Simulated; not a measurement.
# YCl2, BLYP: a self-consistent calculation at fixed positions

Program: an electronic-structure code (development build), plane waves with its own PAW datasets. The system is an isolated atom, molecule or cluster in a periodic box.

## Input

Lengths are in Å, energies in eV and positions fractional. Keys for the starting density, mixing and convergence are left out.

```yaml
crystal:
  lattice:
    - [16.018427, 0.0, 0.0]
    - [0.0, 16.018427, 0.0]
    - [0.0, 0.0, 16.018427]
  atoms:
    - { symbol: "Y", position: [0.5, 0.5, 0.5] }
    - { symbol: Cl, position: [0.650958711, 0.5, 0.604724665] }
    - { symbol: Cl, position: [0.349041289, 0.5, 0.604724665] }
kpoints:
  mp_grid: { grid: [1, 1, 1], shift: [0.0, 0.0, 0.0] }
magnetization:
  spin_polarized: false
scf:
  occupations: { method: fermi_dirac }
  lower_state_search: "off"
hamiltonian:
  pseudopotentials: { kind: paw }
  xc: blyp
total_charge: -1
basis:
  ecutwfc: 420
```

## Result

- Free energy: -6035.7508 eV per cell, -2011.9169 eV per atom (its zero depends on the PAW datasets)
- Energy extrapolated to zero smearing: -6035.7303 eV per cell
- Valence electrons: 26
- k-points at the start of the run: 1
- Spin: not polarised

Electrons near each atom are the smooth valence density's integral over a sphere (radii in Å: Y 1.40, Cl 1.28). The spheres may overlap, only waves up to 11 Å⁻¹ are summed, and the values aren't ionic charges.

| Atom | Electrons |
|---|---|
| Y 1 | 8.54 |
| Cl 2 | 6.12 |
| Cl 3 | 6.12 |

Long-wave Fourier components of the smooth valence density, as its integral over the cell times exp(-iG·r), in electrons:

| h k l | d, Å | Re | Im |
|---|---|---|---|
| 0 0 1 | 16.018 | -22.0 | 8.72 |
| 0 1 0 | 16.018 | -25.0 | 0.00 |
| 1 0 0 | 16.018 | -19.0 | 0.00 |
| 0 1 1 | 11.327 | 21.2 | -8.51 |
| 0 1 -1 | 11.327 | 21.2 | 8.51 |
| 1 0 1 | 11.327 | 16.6 | -4.86 |
| 1 0 -1 | 11.327 | 16.6 | 4.86 |
| 1 1 0 | 11.327 | 18.3 | 0.00 |
| 1 -1 0 | 11.327 | 18.3 | 0.00 |
| 1 1 1 | 9.248 | -16.0 | 4.76 |
| 1 1 -1 | 9.248 | -16.0 | -4.76 |
| 1 -1 1 | 9.248 | -16.0 | 4.76 |
| 1 -1 -1 | 9.248 | -16.0 | -4.76 |
| 0 0 2 | 8.009 | 12.7 | -12.7 |

This state isn't known to be the ground state.
